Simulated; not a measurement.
# Sc3B6Co9, PBE +U: a self-consistent calculation at fixed positions

Program: an electronic-structure code (development build), plane waves with its own PAW datasets. The cell is a slab in vacuum. It was generated, and needn't be a real material.

## Input

Lengths are in Å, energies in eV and positions fractional. Keys for the starting density, mixing and convergence are left out.

```yaml
crystal:
  lattice:
    - [4.768146, 0.0, 0.0]
    - [0.097145, -2.814322, 0.0]
    - [0.0, 0.0, 29.04777691]
  atoms:
    - { symbol: Sc, position: [0.711382, 0.980841, 0.37181293] }
    - { symbol: Sc, position: [0.207659, 0.017014, 0.51332653] }
    - { symbol: Sc, position: [0.712207, 0.016929, 0.65979464] }
    - { symbol: B, position: [0.17202, 0.009603, 0.32020821] }
    - { symbol: B, position: [0.686281, 0.081371, 0.46451191] }
    - { symbol: B, position: [0.197234, 0.043823, 0.60788356] }
    - { symbol: B, position: [0.198728, 0.030586, 0.41777774] }
    - { symbol: B, position: [0.69489, 0.031622, 0.56179586] }
    - { symbol: B, position: [0.214181, 0.046077, 0.70737864] }
    - { symbol: Co, position: [0.222887, 0.521979, 0.36999383] }
    - { symbol: Co, position: [0.690752, 0.504638, 0.5131197] }
    - { symbol: Co, position: [0.198988, 0.556799, 0.65835459] }
    - { symbol: Co, position: [0.47108, 0.484915, 0.29262136] }
    - { symbol: Co, position: [0.963669, 0.523087, 0.43407611] }
    - { symbol: Co, position: [0.459856, 0.565142, 0.58205783] }
    - { symbol: Co, position: [0.968187, 0.49227, 0.29803886] }
    - { symbol: Co, position: [0.433782, 0.496018, 0.4472486] }
    - { symbol: Co, position: [0.923638, 0.530122, 0.5868254] }
kpoints:
  mp_grid: { grid: [4, 6, 1], shift: [0.0, 0.5, 0.0] }
magnetization:
  spin_polarized: false
scf:
  occupations: { method: fermi_dirac }
  lower_state_search: "off"
hamiltonian:
  pseudopotentials: { kind: paw }
  xc: pbe
  hubbard:
    projectors: all-electron-ortho-atomic
    sites: [{ species: Co, l: d, u_eff: 6.62 }]
efield:
  axis: 3
  dipole_correction: true
  amplitude: -0.103
basis:
  ecutwfc: 420
```

## Result

- Free energy: -53432.8400 eV per cell, -2968.4911 eV per atom (its zero depends on the PAW datasets)
- Energy extrapolated to zero smearing: -53432.7056 eV per cell
- Valence electrons: 204
- k-points at the start of the run: 12
- Spin: not polarised

Electrons near each atom are the smooth valence density's integral over a sphere (radii in Å: Sc 1.40, B 1.15, Co 1.39). The spheres may overlap, only waves up to 11 Å⁻¹ are summed, and the values aren't ionic charges.

| Atom | Electrons |
|---|---|
| Sc 1 | 9.80 |
| Sc 2 | 9.85 |
| Sc 3 | 9.66 |
| B 4 | 3.45 |
| B 5 | 3.58 |
| B 6 | 3.17 |
| B 7 | 3.63 |
| B 8 | 3.65 |
| B 9 | 2.44 |
| Co 10 | 17.89 |
| Co 11 | 17.96 |
| Co 12 | 17.57 |
| Co 13 | 16.66 |
| Co 14 | 18.05 |
| Co 15 | 18.07 |
| Co 16 | 17.34 |
| Co 17 | 18.17 |
| Co 18 | 18.00 |

Eigenvalues of the Hubbard occupation matrices (for one spin):

- Co 10 3d: 0.65 0.76 0.81 0.89 0.92
- Co 11 3d: 0.67 0.72 0.81 0.89 0.92
- Co 12 3d: 0.71 0.74 0.79 0.89 0.90
- Co 13 3d: 0.16 0.90 0.92 0.96 0.98
- Co 14 3d: 0.70 0.74 0.80 0.89 0.91
- Co 15 3d: 0.70 0.72 0.79 0.90 0.91
- Co 16 3d: 0.48 0.84 0.85 0.92 0.94
- Co 17 3d: 0.69 0.74 0.81 0.88 0.91
- Co 18 3d: 0.70 0.72 0.80 0.89 0.92

Long-wave Fourier components of the smooth valence density, as its integral over the cell times exp(-iG·r), in electrons:

| h k l | d, Å | Re | Im |
|---|---|---|---|
| 0 0 1 | 29.048 | -145 | -21.1 |
| 0 0 2 | 14.524 | 29.4 | 9.03 |
| 0 0 3 | 9.683 | 34.7 | 17.5 |
| 0 0 4 | 7.262 | -20.4 | -16.3 |
| 0 0 5 | 5.810 | -8.97 | -13.0 |
| 0 0 6 | 4.841 | 0.92 | 27.5 |
| 1 0 0 | 4.765 | 1.05 | -10.1 |
| 1 0 1 | 4.702 | -0.64 | 2.30 |
| 1 0 -1 | 4.702 | 3.76 | 3.09 |
| 1 0 2 | 4.528 | -1.47 | 14.9 |
| 1 0 -2 | 4.528 | -14.3 | 9.11 |
| 1 0 3 | 4.276 | 2.72 | -25.3 |
| 1 0 -3 | 4.276 | 24.4 | -14.4 |
| 0 0 7 | 4.150 | 25.3 | -5.90 |

This state isn't known to be the ground state.
